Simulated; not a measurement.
# Co2I6Al2, a composed functional: a self-consistent calculation at fixed positions

Program: an electronic-structure code (development build), plane waves with its own PAW datasets. The cell is a known structure type with other elements put in, at an estimated volume. It was generated, and needn't be a real material.

## Input

Lengths are in Å, energies in eV and positions fractional. Keys for the starting density, mixing and convergence are left out.

```yaml
crystal:
  lattice:
    - [4.676039, 0.0, 0.0]
    - [2.33802, -13.497449, 0.0]
    - [0.0, 0.0, -4.583749]
  atoms:
    - { symbol: Co, position: [0.205, 0.59, 0.75] }
    - { symbol: Co, position: [0.795, 0.41, 0.25] }
    - { symbol: I, position: [0.653, 0.694, 0.75] }
    - { symbol: I, position: [0.347, 0.306, 0.25] }
    - { symbol: Al, position: [0.928, 0.144, 0.75] }
    - { symbol: Al, position: [0.072, 0.856, 0.25] }
    - { symbol: I, position: [0.326, 0.348, 0.75] }
    - { symbol: I, position: [0.674, 0.652, 0.25] }
    - { symbol: I, position: [0.525, 0.95, 0.75] }
    - { symbol: I, position: [0.475, 0.05, 0.25] }
kpoints:
  mp_grid: { grid: [4, 2, 4], shift: [0.0, 0.5, 0.5] }
magnetization:
  spin_polarized: false
scf:
  occupations: { method: fermi_dirac }
  lower_state_search: "off"
hamiltonian:
  pseudopotentials: { kind: paw }
  xc: { exchange: r2scan, correlation: pbe }
basis:
  ecutwfc: 500
```

## Result

- Free energy: -56482.8566 eV per cell, -5648.2857 eV per atom (its zero depends on the PAW datasets)
- Energy extrapolated to zero smearing: -56482.6293 eV per cell
- Valence electrons: 142
- k-points at the start of the run: 8
- Spin: not polarised

Electrons near each atom are the smooth valence density's integral over a sphere (radii in Å: Co 1.39, I 1.40, Al 1.40). The spheres may overlap, only waves up to 11 Å⁻¹ are summed, and the values aren't ionic charges.

| Atom | Electrons |
|---|---|
| Co 1 | 16.10 |
| Co 2 | 16.10 |
| I 3 | 15.61 |
| I 4 | 15.61 |
| Al 5 | 1.55 |
| Al 6 | 1.55 |
| I 7 | 15.55 |
| I 8 | 15.55 |
| I 9 | 15.26 |
| I 10 | 15.26 |

Long-wave Fourier components of the smooth valence density, as its integral over the cell times exp(-iG·r), in electrons:

| h k l | d, Å | Re | Im |
|---|---|---|---|
| 0 1 0 | 13.497 | -23.8 | 0.00 |
| 0 2 0 | 6.749 | 4.05 | 0.00 |
| 1 1 0 | 4.607 | -42.8 | 0.00 |
| 1 0 0 | 4.607 | -42.8 | 0.00 |
| 0 3 0 | 4.499 | 64.6 | 0.00 |
| 0 1 1 | 4.340 | -24.8 | 0.00 |
| 0 1 -1 | 4.340 | 24.8 | 0.00 |
| 1 2 0 | 4.149 | 5.35 | 0.00 |
| 1 -1 0 | 4.149 | 5.35 | 0.00 |
| 0 2 1 | 3.792 | 5.78 | 0.00 |
| 0 2 -1 | 3.792 | -5.78 | 0.00 |
| 1 3 0 | 3.535 | -7.98 | 0.00 |
| 1 -2 0 | 3.535 | -7.97 | 0.00 |
| 0 4 0 | 3.374 | -25.2 | 0.00 |

This state isn't known to be the ground state.
